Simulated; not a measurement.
# DyNi3B2, PBE: a self-consistent calculation at fixed positions

Program: an electronic-structure code (development build), plane waves with its own PAW datasets. The cell is a known structure type with other elements put in, then strained and with its atoms displaced. It was generated, and needn't be a real material.

## Input

Lengths are in Å, energies in eV and positions fractional. Keys for the starting density, mixing and convergence are left out.

```yaml
crystal:
  lattice:
    - [5.389337, 0.064787, 0.046834]
    - [-2.638562, 4.631475, -0.005437]
    - [0.02571, 0.011397, 3.004054]
  atoms:
    - { symbol: Dy, position: [0.974274, 0.004898, 0.956961] }
    - { symbol: Ni, position: [0.499642, 0.001606, 0.463451] }
    - { symbol: Ni, position: [0.479275, 0.500582, 0.500921] }
    - { symbol: Ni, position: [0.02386, 0.536886, 0.482989] }
    - { symbol: B, position: [0.321039, 0.661263, 0.932999] }
    - { symbol: B, position: [0.668591, 0.366767, 0.051856] }
kpoints:
  mp_grid: { grid: [4, 4, 6], shift: [0.5, 0.0, 0.5] }
magnetization:
  spin_polarized: false
scf:
  occupations: { method: fermi_dirac }
  lower_state_search: "off"
hamiltonian:
  pseudopotentials: { kind: paw }
  xc: pbe
basis:
  ecutwfc: 420
```

## Result

- Free energy: -28434.3234 eV per cell, -4739.0539 eV per atom (its zero depends on the PAW datasets)
- Energy extrapolated to zero smearing: -28433.9070 eV per cell
- Valence electrons: 80
- k-points at the start of the run: 48
- Spin: not polarised

Electrons near each atom are the smooth valence density's integral over a sphere (radii in Å: Dy 1.40, Ni 1.38, B 1.15). The spheres may overlap, only waves up to 11 Å⁻¹ are summed, and the values aren't ionic charges.

| Atom | Electrons |
|---|---|
| Dy 1 | 17.98 |
| Ni 2 | 17.83 |
| Ni 3 | 18.07 |
| Ni 4 | 17.98 |
| B 5 | 2.92 |
| B 6 | 2.70 |

Long-wave Fourier components of the smooth valence density, as its integral over the cell times exp(-iG·r), in electrons:

| h k l | d, Å | Re | Im |
|---|---|---|---|
| 1 0 0 | 4.714 | -2.06 | -1.96 |
| 0 1 0 | 4.663 | -1.99 | 3.29 |
| 1 -1 0 | 4.617 | -2.07 | 3.47 |
| 0 0 1 | 3.004 | -25.6 | -0.96 |
| 1 1 0 | 2.721 | 1.68 | 8.00 |
| 2 -1 0 | 2.694 | 0.65 | 2.10 |
| 1 -2 0 | 2.665 | -0.04 | 4.88 |
| 1 0 1 | 2.555 | 22.1 | 9.61 |
| 0 1 1 | 2.534 | 21.7 | -1.68 |
| 1 -1 1 | 2.531 | 20.4 | 8.43 |
| 0 1 -1 | 2.517 | 22.1 | -4.33 |
| 1 0 -1 | 2.512 | 21.8 | 0.84 |
| 1 -1 -1 | 2.505 | 23.0 | -5.55 |
| 2 0 0 | 2.357 | 43.4 | 2.81 |

This state isn't known to be the ground state.
